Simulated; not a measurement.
# GaSb, a composed functional: a self-consistent calculation at fixed positions

Program: an electronic-structure code (development build), plane waves with its own PAW datasets. The cell is a known structure type with other elements put in, at an estimated volume. It was generated, and needn't be a real material.

## Input

Lengths are in Å, energies in eV and positions fractional. Keys for the starting density, mixing and convergence are left out.

```yaml
crystal:
  lattice:
    - [0.0, 2.911967, 2.911967]
    - [2.911967, 0.0, 2.911967]
    - [2.911967, 2.911967, 0.0]
  atoms:
    - { symbol: Ga, position: [0.0, 0.0, 0.0] }
    - { symbol: Sb, position: [0.5, 0.5, 0.5] }
kpoints:
  mp_grid: { grid: [5, 5, 5], shift: [0.0, 0.0, 0.0] }
magnetization:
  spin_polarized: false
scf:
  occupations: { method: fermi_dirac }
  lower_state_search: "off"
hamiltonian:
  pseudopotentials: { kind: paw }
  xc: { exchange: r2scan, correlation: pbesol }
basis:
  ecutwfc: 500
```

## Result

- Free energy: -10303.6250 eV per cell, -5151.8125 eV per atom (its zero depends on the PAW datasets)
- Energy extrapolated to zero smearing: -10303.6014 eV per cell
- Valence electrons: 28
- k-points at the start of the run: 10
- Spin: not polarised

Electrons near each atom are the smooth valence density's integral over a sphere (radii in Å: Ga 1.40, Sb 1.40). The spheres may overlap, only waves up to 11 Å⁻¹ are summed, and the values aren't ionic charges.

| Atom | Electrons |
|---|---|
| Ga 1 | 11.79 |
| Sb 2 | 12.97 |

Long-wave Fourier components of the smooth valence density, as its integral over the cell times exp(-iG·r), in electrons:

| h k l | d, Å | Re | Im |
|---|---|---|---|
| 0 0 1 | 3.362 | -0.07 | 0.00 |
| 0 1 0 | 3.362 | -0.07 | 0.00 |
| 1 0 0 | 3.362 | -0.07 | 0.00 |
| 1 1 1 | 3.362 | -0.07 | 0.00 |
| 0 1 1 | 2.912 | 17.5 | 0.00 |
| 1 0 1 | 2.912 | 17.5 | 0.00 |
| 1 1 0 | 2.912 | 17.5 | 0.00 |
| 0 1 -1 | 2.059 | 13.1 | 0.00 |
| 1 0 -1 | 2.059 | 13.1 | 0.00 |
| 1 1 2 | 2.059 | 13.1 | 0.00 |
| 1 2 1 | 2.059 | 13.1 | 0.00 |
| 1 -1 0 | 2.059 | 13.1 | 0.00 |
| 2 1 1 | 2.059 | 13.1 | 0.00 |
| 0 1 2 | 1.756 | 1.29 | 0.00 |

This state isn't known to be the ground state.
